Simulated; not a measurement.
# Er4Sn4Pd8, a composed functional: a self-consistent calculation at fixed positions

Program: an electronic-structure code (development build), plane waves with its own PAW datasets. The cell is a slab in vacuum. It was generated, and needn't be a real material.

## Input

Lengths are in Å, energies in eV and positions fractional. Keys for the starting density, mixing and convergence are left out.

```yaml
crystal:
  lattice:
    - [4.578814, 0.0, 0.0]
    - [2.249524, -4.075592, 0.0]
    - [0.0, 0.0, 31.41302385]
  atoms:
    - { symbol: Er, position: [0.977685, 0.049971, 0.27058841] }
    - { symbol: Er, position: [0.377174, 0.395809, 0.39131878] }
    - { symbol: Er, position: [0.776382, 0.666901, 0.50421786] }
    - { symbol: Er, position: [0.179051, 0.999341, 0.63485714] }
    - { symbol: Sn, position: [0.737034, 0.675292, 0.33913006] }
    - { symbol: Sn, position: [0.151262, 0.960475, 0.46605687] }
    - { symbol: Sn, position: [0.466275, 0.260666, 0.5704831] }
    - { symbol: Sn, position: [0.810264, 0.645974, 0.68816732] }
    - { symbol: Pd, position: [0.394787, 0.342008, 0.30532821] }
    - { symbol: Pd, position: [0.739558, 0.721208, 0.42161206] }
    - { symbol: Pd, position: [0.153396, 0.942796, 0.54201474] }
    - { symbol: Pd, position: [0.556553, 0.276777, 0.67612763] }
    - { symbol: Pd, position: [0.165989, 0.962174, 0.36137941] }
    - { symbol: Pd, position: [0.445406, 0.286502, 0.49013333] }
    - { symbol: Pd, position: [0.77822, 0.656649, 0.60645432] }
    - { symbol: Pd, position: [0.237095, 0.905708, 0.7294116] }
kpoints:
  mp_grid: { grid: [5, 5, 1], shift: [0.5, 0.0, 0.0] }
magnetization:
  spin_polarized: false
scf:
  occupations: { method: fermi_dirac }
  lower_state_search: "off"
hamiltonian:
  pseudopotentials: { kind: paw }
  xc: { exchange: rpbe, correlation: pbe }
efield:
  axis: 3
  dipole_correction: true
basis:
  ecutwfc: 420
```

## Result

- Free energy: -128370.5539 eV per cell, -8023.1596 eV per atom (its zero depends on the PAW datasets)
- Energy extrapolated to zero smearing: -128369.3613 eV per cell
- Valence electrons: 288
- k-points at the start of the run: 13
- Spin: not polarised

Electrons near each atom are the smooth valence density's integral over a sphere (radii in Å: Er 1.40, Sn 1.40, Pd 1.40). The spheres may overlap, only waves up to 11 Å⁻¹ are summed, and the values aren't ionic charges.

| Atom | Electrons |
|---|---|
| Er 1 | 20.04 |
| Er 2 | 20.32 |
| Er 3 | 20.45 |
| Er 4 | 20.24 |
| Sn 5 | 12.56 |
| Sn 6 | 12.64 |
| Sn 7 | 12.44 |
| Sn 8 | 12.46 |
| Pd 9 | 17.43 |
| Pd 10 | 17.53 |
| Pd 11 | 17.60 |
| Pd 12 | 17.37 |
| Pd 13 | 17.58 |
| Pd 14 | 17.66 |
| Pd 15 | 17.48 |
| Pd 16 | 17.08 |

Long-wave Fourier components of the smooth valence density, as the integral over the cell of the density times exp(-iG·r), in electrons:

| h k l | d, Å | Re | Im |
|---|---|---|---|
| 0 0 1 | 31.413 | -188 | -4.98 |
| 0 0 2 | 15.707 | 10.2 | 2.82 |
| 0 0 3 | 10.471 | 55.7 | 1.05 |
| 0 0 4 | 7.853 | -2.29 | 0.34 |
| 0 0 5 | 6.283 | -40.4 | -1.99 |
| 0 0 6 | 5.236 | 21.1 | -4.06 |
| 0 0 7 | 4.488 | -4.29 | 12.6 |
| 0 1 0 | 4.076 | 24.5 | 11.0 |
| 0 1 1 | 4.042 | -20.3 | -5.49 |
| 0 1 -1 | 4.042 | 7.44 | -19.9 |
| 1 0 0 | 4.009 | -6.21 | -17.2 |
| 1 0 1 | 3.977 | 8.86 | 0.94 |
| 1 0 -1 | 3.977 | 13.3 | 11.7 |
| 1 1 0 | 3.975 | 6.27 | -9.77 |

This state isn't known to be the ground state. Spin polarisation was switched off, and a magnetic state may lie much lower.
